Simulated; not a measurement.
# In3Tm, PBE: a self-consistent calculation at fixed positions

Program: an electronic-structure code (development build), plane waves with its own PAW datasets. The cell is strained, with displaced atoms. It was generated, and needn't be a real material.

## Input

Lengths are in Å, energies in eV and positions fractional. Keys for the starting density, mixing and convergence are left out.

```yaml
crystal:
  lattice:
    - [4.599761, -0.061013, -0.050914]
    - [-0.061013, 4.787449, -0.024755]
    - [-0.050914, -0.024755, 4.472642]
  atoms:
    - { symbol: In, position: [0.017286, 0.525678, 0.514834] }
    - { symbol: In, position: [0.507619, 0.987251, 0.512075] }
    - { symbol: In, position: [0.501376, 0.523514, 0.000721] }
    - { symbol: Tm, position: [0.002957, 0.99722, 0.012535] }
kpoints:
  mp_grid: { grid: [4, 4, 4], shift: [0.0, 0.5, 0.0] }
magnetization:
  spin_polarized: false
scf:
  occupations: { method: fermi_dirac }
  lower_state_search: "off"
hamiltonian:
  pseudopotentials: { kind: paw }
  xc: pbe
basis:
  ecutwfc: 420
```

## Result

- Free energy: -29706.3663 eV per cell, -7426.5916 eV per atom (its zero depends on the PAW datasets)
- Energy extrapolated to zero smearing: -29706.1738 eV per cell
- Valence electrons: 62
- k-points at the start of the run: 32
- Spin: not polarised

Electrons near each atom are the smooth valence density's integral over a sphere (radii in Å: In 1.40, Tm 1.40). The spheres may overlap, only waves up to 11 Å⁻¹ are summed, and the values aren't ionic charges.

| Atom | Electrons |
|---|---|
| In 1 | 11.48 |
| In 2 | 11.51 |
| In 3 | 11.47 |
| Tm 4 | 20.90 |

Long-wave Fourier components of the smooth valence density, as its integral over the cell times exp(-iG·r), in electrons:

| h k l | d, Å | Re | Im |
|---|---|---|---|
| 0 1 0 | 4.786 | 9.32 | 4.30 |
| 1 0 0 | 4.598 | 8.99 | -0.87 |
| 0 0 1 | 4.472 | 9.00 | 0.14 |
| 1 -1 0 | 3.360 | 8.41 | 1.15 |
| 0 1 -1 | 3.286 | 8.45 | 0.95 |
| 1 1 0 | 3.273 | 8.55 | 0.65 |
| 0 1 1 | 3.249 | 8.13 | -1.83 |
| 1 0 -1 | 3.243 | 8.32 | 1.37 |
| 1 0 1 | 3.170 | 8.30 | -0.86 |
| 1 -1 -1 | 2.697 | 35.0 | 2.24 |
| 1 -1 1 | 2.675 | 34.6 | -2.41 |
| 1 1 -1 | 2.672 | 34.6 | -0.35 |
| 1 1 1 | 2.612 | 33.6 | -4.84 |
| 0 2 0 | 2.393 | 30.9 | -2.19 |

This state isn't known to be the ground state.
